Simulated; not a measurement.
# Ge2Cu4O8, a composed functional: a self-consistent calculation at fixed positions

Program: an electronic-structure code (development build), plane waves with its own PAW datasets. The cell is a known structure type with other elements put in, at an estimated volume. It was generated, and needn't be a real material.

## Input

Lengths are in Å, energies in eV and positions fractional. Keys for the starting density, mixing and convergence are left out.

```yaml
crystal:
  lattice:
    - [0.0, 4.20658786, 4.20658786]
    - [4.20658786, 0.0, 4.20658786]
    - [4.20658786, 4.20658786, 0.0]
  atoms:
    - { symbol: Ge, position: [0.125, 0.125, 0.125] }
    - { symbol: Ge, position: [0.875, 0.875, 0.875] }
    - { symbol: Cu, position: [0.5, 0.5, 0.5] }
    - { symbol: Cu, position: [0.0, 0.5, 0.5] }
    - { symbol: Cu, position: [0.5, 0.5, 0.0] }
    - { symbol: Cu, position: [0.5, 0.0, 0.5] }
    - { symbol: O, position: [0.2466, 0.2466, 0.2466] }
    - { symbol: O, position: [0.2398, 0.7534, 0.7534] }
    - { symbol: O, position: [0.2466, 0.2466, 0.7602] }
    - { symbol: O, position: [0.7534, 0.2398, 0.7534] }
    - { symbol: O, position: [0.7602, 0.2466, 0.2466] }
    - { symbol: O, position: [0.7534, 0.7534, 0.7534] }
    - { symbol: O, position: [0.2466, 0.7602, 0.2466] }
    - { symbol: O, position: [0.7534, 0.7534, 0.2398] }
kpoints:
  mp_grid: { grid: [4, 4, 4], shift: [0.0, 0.0, 0.0] }
magnetization:
  spin_polarized: false
scf:
  occupations: { method: methfessel_paxton, width: 0.0133 }
  lower_state_search: "off"
hamiltonian:
  pseudopotentials: { kind: paw }
  xc: { exchange: { rpbe: 0.4, b88: 0.6 }, correlation: pbe }
basis:
  ecutwfc: 420
```

## Result

- Free energy: -39678.9855 eV per cell, -2834.2133 eV per atom (its zero depends on the PAW datasets)
- Energy extrapolated to zero smearing: -39678.9853 eV per cell
- Valence electrons: 152
- k-points at the start of the run: 8
- Spin: not polarised

Electrons near each atom are the smooth valence density's integral over a sphere (radii in Å: Ge 1.40, Cu 1.40, O 0.95). The spheres may overlap, only waves up to 11 Å⁻¹ are summed, and the values aren't ionic charges.

| Atom | Electrons |
|---|---|
| Ge 1 | 14.73 |
| Ge 2 | 14.73 |
| Cu 3 | 18.46 |
| Cu 4 | 18.46 |
| Cu 5 | 18.46 |
| Cu 6 | 18.46 |
| O 7 | 5.69 |
| O 8 | 5.69 |
| O 9 | 5.69 |
| O 10 | 5.69 |
| O 11 | 5.69 |
| O 12 | 5.69 |
| O 13 | 5.69 |
| O 14 | 5.69 |

Long-wave Fourier components of the smooth valence density, as the integral over the cell of the density times exp(-iG·r), in electrons:

| h k l | d, Å | Re | Im |
|---|---|---|---|
| 0 1 0 | 4.857 | -15.9 | 0.00 |
| 1 0 0 | 4.857 | -15.9 | 0.00 |
| 0 0 1 | 4.857 | -15.9 | 0.00 |
| 1 1 1 | 4.857 | 15.9 | 0.00 |
| 1 -1 0 | 2.974 | 18.8 | 0.00 |
| 1 2 1 | 2.974 | -18.8 | 0.00 |
| 2 1 1 | 2.974 | -18.8 | 0.00 |
| 0 1 -1 | 2.974 | 18.8 | 0.00 |
| 1 0 -1 | 2.974 | 18.8 | 0.00 |
| 1 1 2 | 2.974 | -18.8 | 0.00 |
| 0 2 1 | 2.537 | -39.3 | 0.00 |
| 1 -1 1 | 2.537 | 39.3 | 0.00 |
| 1 -1 -1 | 2.537 | 39.3 | 0.00 |
| 2 0 1 | 2.537 | -39.3 | 0.00 |

This state isn't known to be the ground state.
